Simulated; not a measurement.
# Pd2Cl4, a composed functional: a self-consistent calculation at fixed positions

Program: an electronic-structure code (development build), plane waves with its own PAW datasets. The cell is strained, with displaced atoms. It was generated, and needn't be a real material.

## Input

Lengths are in Å, energies in eV and positions fractional. Keys for the starting density, mixing and convergence are left out.

```yaml
crystal:
  lattice:
    - [3.682379, -0.026036, 0.050501]
    - [-0.022824, 3.228158, 0.011464]
    - [0.145802, 0.037754, 10.694288]
  atoms:
    - { symbol: Pd, position: [0.004018, 0.510653, 0.002237] }
    - { symbol: Pd, position: [0.527546, 0.004744, 0.498635] }
    - { symbol: Cl, position: [0.174732, 0.993709, 0.132403] }
    - { symbol: Cl, position: [0.338449, 0.522595, 0.636347] }
    - { symbol: Cl, position: [0.683709, 0.511347, 0.373582] }
    - { symbol: Cl, position: [0.810657, 0.002982, 0.865618] }
kpoints:
  mp_grid: { grid: [4, 4, 1], shift: [0, 0, 0] }
magnetization:
  spin_polarized: false
scf:
  occupations: { method: fermi_dirac }
hamiltonian:
  pseudopotentials: { kind: paw }
  xc: { exchange: pbesol, correlation: pbesol, exx: { coeff: 0.403 } }
basis:
  ecutwfc: 420
```

## Result

The hybrid ran on the mesh above. Its free energy and density were then corrected to a 5×6×2 mesh, by adding the change that a PBEsol run showed between the two meshes.

- Free energy: -18167.1732 eV per cell, -3027.8622 eV per atom (its zero depends on the PAW datasets)
- Valence electrons: 64
- k-points at the start of the run: 10
- Spin: not polarised

Electrons near each atom are the smooth valence density's integral over a sphere (radii in Å: Pd 1.40, Cl 1.28). The spheres may overlap, only waves up to 11 Å⁻¹ are summed, and the values aren't ionic charges.

| Atom | Electrons |
|---|---|
| Pd 1 | 17.54 |
| Pd 2 | 17.73 |
| Cl 3 | 6.38 |
| Cl 4 | 6.34 |
| Cl 5 | 6.49 |
| Cl 6 | 6.31 |

Long-wave Fourier components of the smooth valence density, as its integral over the cell times exp(-iG·r), in electrons:

| h k l | d, Å | Re | Im |
|---|---|---|---|
| 0 0 1 | 10.691 | -0.12 | -0.04 |
| 0 0 2 | 5.346 | 28.7 | -0.14 |
| 1 0 0 | 3.681 | -0.26 | 2.39 |
| 0 0 3 | 3.564 | -0.23 | -1.64 |
| 1 0 1 | 3.510 | 30.1 | -3.56 |
| 1 0 -1 | 3.451 | 30.2 | -2.02 |
| 0 1 0 | 3.228 | 0.06 | 1.38 |
| 0 1 1 | 3.096 | -14.0 | 0.65 |
| 0 1 -1 | 3.084 | -13.9 | 0.71 |
| 1 0 2 | 3.071 | -12.4 | 1.56 |
| 1 0 -2 | 2.994 | 12.2 | 2.38 |
| 0 1 2 | 2.772 | 0.30 | 0.77 |
| 0 1 -2 | 2.754 | -0.54 | -0.10 |
| 0 0 4 | 2.673 | 9.71 | 0.35 |

This state isn't known to be the ground state.
